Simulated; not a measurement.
# Os4Si4La2, PBE: a self-consistent calculation at fixed positions

Program: an electronic-structure code (development build), plane waves with its own PAW datasets. The cell is disordered. It was generated, and needn't be a real material.

## Input

Lengths are in Å, energies in eV and positions fractional. Keys for the starting density, mixing and convergence are left out.

```yaml
crystal:
  lattice:
    - [5.178696, -0.841377, 0.147395]
    - [-0.690149, 6.221753, 1.171438]
    - [0.102675, -0.077306, 6.137916]
  atoms:
    - { symbol: Os, position: [0.161539, 0.818573, 0.954561] }
    - { symbol: Os, position: [0.557566, 0.443263, 0.400394] }
    - { symbol: Os, position: [0.913379, 0.207267, 0.572198] }
    - { symbol: Os, position: [0.066556, 0.056859, 0.236367] }
    - { symbol: Si, position: [0.227933, 0.46274, 0.130789] }
    - { symbol: Si, position: [0.038726, 0.684597, 0.445953] }
    - { symbol: Si, position: [0.098337, 0.494295, 0.779761] }
    - { symbol: Si, position: [0.410023, 0.038589, 0.521714] }
    - { symbol: La, position: [0.623187, 0.19921, 0.010823] }
    - { symbol: La, position: [0.642595, 0.722752, 0.756399] }
kpoints:
  mp_grid: { grid: [4, 3, 3], shift: [0.0, 0.5, 0.5] }
magnetization:
  spin_polarized: false
scf:
  occupations: { method: cold, width: 0.0682 }
  lower_state_search: "off"
hamiltonian:
  pseudopotentials: { kind: paw }
  xc: pbe
basis:
  ecutwfc: 420
```

## Result

- Free energy: -60577.8922 eV per cell, -6057.7892 eV per atom (its zero depends on the PAW datasets)
- Energy extrapolated to zero smearing: -60577.8922 eV per cell
- Valence electrons: 102
- k-points at the start of the run: 19
- Spin: not polarised

Electrons near each atom are the smooth valence density's integral over a sphere (radii in Å: Os 1.40, Si 1.40, La 1.40). The spheres may overlap, only waves up to 11 Å⁻¹ are summed, and the values aren't ionic charges.

| Atom | Electrons |
|---|---|
| Os 1 | 14.90 |
| Os 2 | 14.75 |
| Os 3 | 14.78 |
| Os 4 | 14.97 |
| Si 5 | 3.80 |
| Si 6 | 3.50 |
| Si 7 | 3.96 |
| Si 8 | 3.45 |
| La 9 | 8.39 |
| La 10 | 8.50 |

Long-wave Fourier components of the smooth valence density, as its integral over the cell times exp(-iG·r), in electrons:

| h k l | d, Å | Re | Im |
|---|---|---|---|
| 0 1 0 | 6.042 | 6.51 | -8.89 |
| 0 0 1 | 6.023 | -3.63 | -3.94 |
| 1 0 0 | 5.048 | 10.4 | 0.04 |
| 0 1 1 | 4.735 | -0.48 | 13.5 |
| 1 -1 0 | 4.522 | 6.78 | -6.87 |
| 1 0 1 | 4.063 | -4.36 | -15.4 |
| 0 1 -1 | 3.913 | 20.6 | 18.6 |
| 1 -1 -1 | 3.717 | -1.64 | 4.04 |
| 1 0 -1 | 3.699 | 8.89 | -12.9 |
| 1 -1 1 | 3.523 | -20.6 | -25.1 |
| 1 1 0 | 3.442 | 30.8 | -9.12 |
| 1 1 1 | 3.239 | -1.61 | -0.19 |
| 0 2 0 | 3.021 | -4.95 | -2.24 |
| 0 0 2 | 3.011 | 7.73 | 4.23 |

This state isn't known to be the ground state.
